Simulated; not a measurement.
# TlC3Cr2, PBE: a self-consistent calculation at fixed positions

Program: an electronic-structure code (development build), plane waves with its own PAW datasets. The cell is a known structure type with other elements put in, then strained and with its atoms displaced. It was generated, and needn't be a real material.

## Input

Lengths are in Å, energies in eV and positions fractional. Keys for the starting density, mixing and convergence are left out.

```yaml
crystal:
  lattice:
    - [3.77631, 0.161978, -0.149903]
    - [0.161978, 3.874363, -0.059523]
    - [-0.197443, -0.078401, 4.748202]
  atoms:
    - { symbol: Tl, position: [0.983514, 0.007649, 0.955735] }
    - { symbol: C, position: [0.551576, 0.508556, 0.283754] }
    - { symbol: C, position: [0.486788, 0.522083, 0.770672] }
    - { symbol: Cr, position: [0.955629, 0.514127, 0.519144] }
    - { symbol: Cr, position: [0.546816, 0.950992, 0.498149] }
    - { symbol: C, position: [0.990012, 0.987705, 0.51348] }
kpoints:
  mp_grid: { grid: [5, 5, 4], shift: [0.5, 0.0, 0.5] }
magnetization:
  spin_polarized: false
scf:
  occupations: { method: fermi_dirac }
  lower_state_search: "off"
hamiltonian:
  pseudopotentials: { kind: paw }
  xc: pbe
basis:
  ecutwfc: 420
```

## Result

- Free energy: -18942.8124 eV per cell, -3157.1354 eV per atom (its zero depends on the PAW datasets)
- Energy extrapolated to zero smearing: -18942.7370 eV per cell
- Valence electrons: 53
- k-points at the start of the run: 50
- Spin: not polarised

Electrons near each atom are the smooth valence density's integral over a sphere (radii in Å: Tl 1.40, C 1.06, Cr 1.40). The spheres may overlap, only waves up to 11 Å⁻¹ are summed, and the values aren't ionic charges.

| Atom | Electrons |
|---|---|
| Tl 1 | 11.48 |
| C 2 | 3.68 |
| C 3 | 3.45 |
| Cr 4 | 14.70 |
| Cr 5 | 14.74 |
| C 6 | 4.37 |

Long-wave Fourier components of the smooth valence density, as its integral over the cell times exp(-iG·r), in electrons:

| h k l | d, Å | Re | Im |
|---|---|---|---|
| 0 0 1 | 4.735 | -17.4 | 4.24 |
| 0 1 0 | 3.863 | 5.33 | 4.65 |
| 1 0 0 | 3.757 | 5.83 | 7.81 |
| 1 0 -1 | 3.064 | 4.03 | -8.33 |
| 0 1 -1 | 3.033 | 5.00 | -5.18 |
| 0 1 1 | 2.955 | 4.49 | -3.37 |
| 1 0 1 | 2.836 | 4.51 | -1.94 |
| 1 1 0 | 2.812 | -5.07 | -2.08 |
| 1 -1 0 | 2.588 | -3.30 | 2.52 |
| 1 1 -1 | 2.506 | 20.0 | 0.94 |
| 0 0 2 | 2.368 | 18.5 | 1.80 |
| 1 1 1 | 2.338 | 17.8 | 2.52 |
| 1 -1 -1 | 2.307 | 16.7 | -1.43 |
| 1 -1 1 | 2.237 | 15.0 | -0.06 |

This state isn't known to be the ground state.
